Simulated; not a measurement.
# O, PBE: a self-consistent calculation at fixed positions

Program: an electronic-structure code (development build), plane waves with its own PAW datasets. The system is an isolated atom, molecule or cluster in a periodic box.

## Input

Lengths are in Å, energies in eV and positions fractional. Keys for the starting density, mixing and convergence are left out.

```yaml
crystal:
  lattice:
    - [7.37504, 0.0, 0.0]
    - [0.0, 8.941756, 0.0]
    - [0.0, 0.0, 9.179594]
  atoms:
    - { symbol: O, position: [0.062772, 0.065111, 0.936296] }
kpoints:
  mp_grid: { grid: [1, 1, 1], shift: [0.0, 0.0, 0.0] }
magnetization:
  spin_polarized: false
scf:
  occupations: { method: fermi_dirac }
  lower_state_search: "off"
hamiltonian:
  pseudopotentials: { kind: paw }
  xc: pbe
basis:
  ecutwfc: 420
```

## Result

- Free energy: -560.3388 eV per cell, -560.3388 eV per atom (its zero depends on the PAW datasets)
- Energy extrapolated to zero smearing: -560.1479 eV per cell
- Valence electrons: 6
- k-points at the start of the run: 1
- Spin: not polarised

Electrons near each atom are the smooth valence density's integral over a sphere (radii in Å: O 0.95). The spheres may overlap, only waves up to 11 Å⁻¹ are summed, and the values aren't ionic charges.

| Atom | Electrons |
|---|---|
| O 1 | 5.00 |

Long-wave Fourier components of the smooth valence density, as its integral over the cell times exp(-iG·r), in electrons:

| h k l | d, Å | Re | Im |
|---|---|---|---|
| 0 0 1 | 9.180 | 5.30 | 2.24 |
| 0 1 0 | 8.942 | 5.26 | -2.28 |
| 1 0 0 | 7.375 | 5.19 | -2.16 |
| 0 1 1 | 6.405 | 5.51 | -0.05 |
| 0 1 -1 | 6.405 | 3.80 | -3.99 |
| 1 0 1 | 5.749 | 5.40 | 0.03 |
| 1 0 -1 | 5.749 | 3.78 | -3.85 |
| 1 1 0 | 5.689 | 3.74 | -3.88 |
| 1 -1 0 | 5.689 | 5.39 | 0.08 |
| 1 1 1 | 4.836 | 4.76 | -2.03 |
| 1 1 -1 | 4.836 | 1.86 | -4.83 |
| 1 -1 1 | 4.836 | 4.74 | 2.09 |
| 1 -1 -1 | 4.836 | 4.79 | -1.95 |
| 0 0 2 | 4.590 | 3.55 | 3.66 |

This state isn't known to be the ground state.
